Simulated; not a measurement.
# TaI, a composed functional: a self-consistent calculation at fixed positions

Program: an electronic-structure code (development build), plane waves with its own PAW datasets. The cell is a known structure type with other elements put in, at an estimated volume. It was generated, and needn't be a real material.

## Input

Lengths are in Å, energies in eV and positions fractional. Keys for the starting density, mixing and convergence are left out.

```yaml
crystal:
  lattice:
    - [0.0, 3.085145, 3.085145]
    - [3.085145, 0.0, 3.085145]
    - [3.085145, 3.085145, 0.0]
  atoms:
    - { symbol: Ta, position: [0.0, 0.0, 0.0] }
    - { symbol: I, position: [0.5, 0.5, 0.5] }
kpoints:
  mp_grid: { grid: [3, 3, 3], shift: [0, 0, 0] }
magnetization:
  spin_polarized: false
scf:
  occupations: { method: fermi_dirac, width: 0.0777 }
hamiltonian:
  pseudopotentials: { kind: paw }
  xc: { preset: r2scan0, exx: 0.168 }
basis:
  ecutwfc: 500
```

## Result

The hybrid ran on the mesh above. Its free energy and density were then corrected to a 5×5×5 mesh, by adding the change that an r2SCAN run showed between the two meshes.

- Free energy: -17464.8159 eV per cell, -8732.4079 eV per atom (its zero depends on the PAW datasets)
- Valence electrons: 30
- k-points at the start of the run: 4
- Spin: not polarised

Electrons near each atom are the smooth valence density's integral over a sphere (radii in Å: Ta 1.40, I 1.40). The spheres may overlap, only waves up to 11 Å⁻¹ are summed, and the values aren't ionic charges.

| Atom | Electrons |
|---|---|
| Ta 1 | 10.80 |
| I 2 | 15.05 |

Long-wave Fourier components of the smooth valence density, as its integral over the cell times exp(-iG·r), in electrons:

| h k l | d, Å | Re | Im |
|---|---|---|---|
| 0 0 1 | 3.562 | -3.72 | 0.00 |
| 0 1 0 | 3.562 | -3.72 | 0.00 |
| 1 0 0 | 3.562 | -3.72 | 0.00 |
| 1 1 1 | 3.562 | -3.72 | 0.00 |
| 0 1 1 | 3.085 | 16.9 | 0.00 |
| 1 0 1 | 3.085 | 16.9 | 0.00 |
| 1 1 0 | 3.085 | 16.9 | 0.00 |
| 0 1 -1 | 2.182 | 11.3 | 0.00 |
| 1 0 -1 | 2.182 | 11.3 | 0.00 |
| 1 1 2 | 2.182 | 11.3 | 0.00 |
| 1 -1 0 | 2.182 | 11.3 | 0.00 |
| 1 2 1 | 2.182 | 11.3 | 0.00 |
| 2 1 1 | 2.182 | 11.3 | 0.00 |
| 0 1 2 | 1.860 | -2.86 | 0.00 |

This state isn't known to be the ground state.
